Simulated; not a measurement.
# H4La2, PBE: a self-consistent calculation at fixed positions

Program: an electronic-structure code (development build), plane waves with its own PAW datasets. The cell is disordered. It was generated, and needn't be a real material.

## Input

Lengths are in Å, energies in eV and positions fractional. Keys for the starting density, mixing and convergence are left out.

```yaml
crystal:
  lattice:
    - [4.283284, 0.305414, -0.436535]
    - [0.995559, 4.579542, 0.43557]
    - [-0.35324, 0.397516, 5.175186]
  atoms:
    - { symbol: H, position: [0.910948, 0.489768, 0.670686] }
    - { symbol: H, position: [0.036383, 0.324454, 0.919351] }
    - { symbol: H, position: [0.01326, 0.663539, 0.268651] }
    - { symbol: H, position: [0.389749, 0.760269, 0.248787] }
    - { symbol: La, position: [0.573213, 0.2146, 0.250853] }
    - { symbol: La, position: [0.267372, 0.860467, 0.75638] }
kpoints:
  mp_grid: { grid: [5, 4, 4], shift: [0.0, 0.0, 0.5] }
magnetization:
  spin_polarized: false
scf:
  occupations: { method: fermi_dirac }
  lower_state_search: "off"
hamiltonian:
  pseudopotentials: { kind: paw }
  xc: pbe
basis:
  ecutwfc: 420
```

## Result

- Free energy: -12562.8094 eV per cell, -2093.8016 eV per atom (its zero depends on the PAW datasets)
- Energy extrapolated to zero smearing: -12562.7573 eV per cell
- Valence electrons: 26
- k-points at the start of the run: 40
- Spin: not polarised

Electrons near each atom are the smooth valence density's integral over a sphere (radii in Å: H 0.66, La 1.40). The spheres may overlap, only waves up to 11 Å⁻¹ are summed, and the values aren't ionic charges.

| Atom | Electrons |
|---|---|
| H 1 | 0.55 |
| H 2 | 0.59 |
| H 3 | 0.55 |
| H 4 | 0.62 |
| La 5 | 8.21 |
| La 6 | 8.21 |

Long-wave Fourier components of the smooth valence density, as its integral over the cell times exp(-iG·r), in electrons:

| h k l | d, Å | Re | Im |
|---|---|---|---|
| 0 0 1 | 5.023 | 0.53 | -0.63 |
| 0 1 0 | 4.435 | 4.03 | -0.53 |
| 1 0 0 | 4.061 | -4.35 | -3.63 |
| 0 1 1 | 3.728 | -7.25 | 1.33 |
| 1 1 0 | 3.581 | 3.70 | 0.34 |
| 1 0 -1 | 3.551 | -6.23 | -5.47 |
| 0 1 -1 | 3.029 | 5.50 | -1.80 |
| 1 1 -1 | 2.947 | -6.99 | -1.54 |
| 1 1 1 | 2.886 | 6.86 | 0.46 |
| 1 0 1 | 2.872 | 4.76 | 2.97 |
| 1 -1 0 | 2.626 | -5.94 | -3.83 |
| 1 -1 -1 | 2.625 | 0.89 | 1.01 |
| 0 0 2 | 2.511 | -6.77 | 0.25 |
| 0 1 2 | 2.409 | -1.63 | -0.52 |

This state isn't known to be the ground state.
